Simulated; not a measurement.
# Th2, RPBE: a self-consistent calculation at fixed positions

Program: an electronic-structure code (development build), plane waves with its own PAW datasets. The cell is a known structure type with other elements put in, at an estimated volume. It was generated, and needn't be a real material.

## Input

Lengths are in Å, energies in eV and positions fractional. Keys for the starting density, mixing and convergence are left out.

```yaml
crystal:
  lattice:
    - [1.859165, 3.220163, 0.0]
    - [-1.859165, 3.220163, 0.0]
    - [0.0, 0.0, 6.000979]
  atoms:
    - { symbol: Th, position: [0.33333, 0.33334, 0.25] }
    - { symbol: Th, position: [0.66666, 0.66667, 0.75] }
kpoints:
  mp_grid: { grid: [6, 6, 3], shift: [0.0, 0.0, 0.5] }
magnetization:
  spin_polarized: false
scf:
  occupations: { method: fermi_dirac }
  lower_state_search: "off"
hamiltonian:
  pseudopotentials: { kind: paw }
  xc: rpbe
basis:
  ecutwfc: 420
```

## Result

- Free energy: -26503.5776 eV per cell, -13251.7888 eV per atom (its zero depends on the PAW datasets)
- Energy extrapolated to zero smearing: -26503.5321 eV per cell
- Valence electrons: 24
- k-points at the start of the run: 14
- Spin: not polarised

Electrons near each atom are the smooth valence density's integral over a sphere (radii in Å: Th 1.40). The spheres may overlap, only waves up to 11 Å⁻¹ are summed, and the values aren't ionic charges.

| Atom | Electrons |
|---|---|
| Th 1 | 8.55 |
| Th 2 | 8.55 |

Long-wave Fourier components of the smooth valence density, as its integral over the cell times exp(-iG·r), in electrons:

| h k l | d, Å | Re | Im |
|---|---|---|---|
| 0 1 0 | 3.220 | -4.32 | 0.00 |
| 1 0 0 | 3.220 | -4.32 | 0.00 |
| 1 1 0 | 3.220 | -4.32 | 0.00 |
| 0 0 2 | 3.001 | -7.44 | 0.00 |
| 0 1 1 | 2.837 | -5.69 | 0.00 |
| 0 1 -1 | 2.837 | 5.69 | 0.00 |
| 1 1 1 | 2.837 | 5.69 | 0.00 |
| 1 1 -1 | 2.837 | -5.69 | 0.00 |
| 1 0 1 | 2.837 | -5.69 | 0.00 |
| 1 0 -1 | 2.837 | 5.69 | 0.00 |
| 0 1 2 | 2.195 | 1.65 | 0.00 |
| 0 1 -2 | 2.195 | 1.65 | 0.00 |
| 1 0 2 | 2.195 | 1.65 | 0.00 |
| 1 0 -2 | 2.195 | 1.65 | 0.00 |

This state isn't known to be the ground state.
